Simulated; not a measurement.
# Mn2Sb2, PBE: a self-consistent calculation at fixed positions

Program: an electronic-structure code (development build), plane waves with its own PAW datasets. The cell is a known structure type with other elements put in, at an estimated volume. It was generated, and needn't be a real material.

## Input

Lengths are in Å, energies in eV and positions fractional. Keys for the starting density, mixing and convergence are left out.

```yaml
crystal:
  lattice:
    - [5.63773439, 2.8188672, 2.8188672]
    - [2.8188672, 5.63773439, 2.8188672]
    - [2.8188672, 2.8188672, 5.63773439]
  atoms:
    - { symbol: Mn, position: [0.0, 0.0, 0.0], spin: 4.0 }
    - { symbol: Mn, position: [0.5, 0.5, 0.5], spin: 4.0 }
    - { symbol: Sb, position: [0.25, 0.25, 0.25] }
    - { symbol: Sb, position: [0.75, 0.75, 0.75] }
kpoints:
  mp_grid: { grid: [5, 5, 5], shift: [0.0, 0.0, 0.0] }
magnetization:
  spin_polarized: true
scf:
  occupations: { method: fermi_dirac, width: 0.0232 }
hamiltonian:
  pseudopotentials: { kind: paw }
  xc: pbe
basis:
  ecutwfc: 420
```

## Result

- Free energy: -20766.0150 eV per cell, -5191.5037 eV per atom (its zero depends on the PAW datasets)
- Energy extrapolated to zero smearing: -20766.0135 eV per cell
- Valence electrons: 60
- k-points at the start of the run: 19
- Spin: collinear
- Total spin moment of the cell: about 7.6 μB

Electrons near each atom are the smooth valence density's integral over a sphere (radii in Å: Mn 1.40, Sb 1.40). The spheres may overlap, only waves up to 11 Å⁻¹ are summed, and the values aren't ionic charges. The spin moments are the program's own, from other spheres that don't overlap.

| Atom | Electrons | Spin moment, μB |
|---|---|---|
| Mn 1 | 14.07 | 3.83 |
| Mn 2 | 14.07 | 3.83 |
| Sb 3 | 13.17 | -0.12 |
| Sb 4 | 13.17 | -0.12 |

Long-wave Fourier components of the smooth valence density, as its integral over the cell times exp(-iG·r), in electrons:

| h k l | d, Å | Re | Im |
|---|---|---|---|
| 2 2 2 | 3.255 | 2.71 | 0.00 |
| 0 1 1 | 3.255 | 2.71 | 0.00 |
| 1 0 1 | 3.255 | 2.71 | 0.00 |
| 1 1 0 | 3.255 | 2.71 | 0.00 |
| 1 1 2 | 2.819 | 36.6 | 0.00 |
| 1 2 1 | 2.819 | 36.6 | 0.00 |
| 2 1 1 | 2.819 | 36.6 | 0.00 |
| 2 3 3 | 1.993 | 26.6 | 0.00 |
| 3 2 3 | 1.993 | 26.6 | 0.00 |
| 3 3 2 | 1.993 | 26.6 | 0.00 |
| 0 1 -1 | 1.993 | 26.6 | 0.00 |
| 1 0 -1 | 1.993 | 26.6 | 0.00 |
| 1 -1 0 | 1.993 | 26.6 | 0.00 |
| 3 3 4 | 1.700 | 3.15 | 0.00 |

This state isn't known to be the ground state.
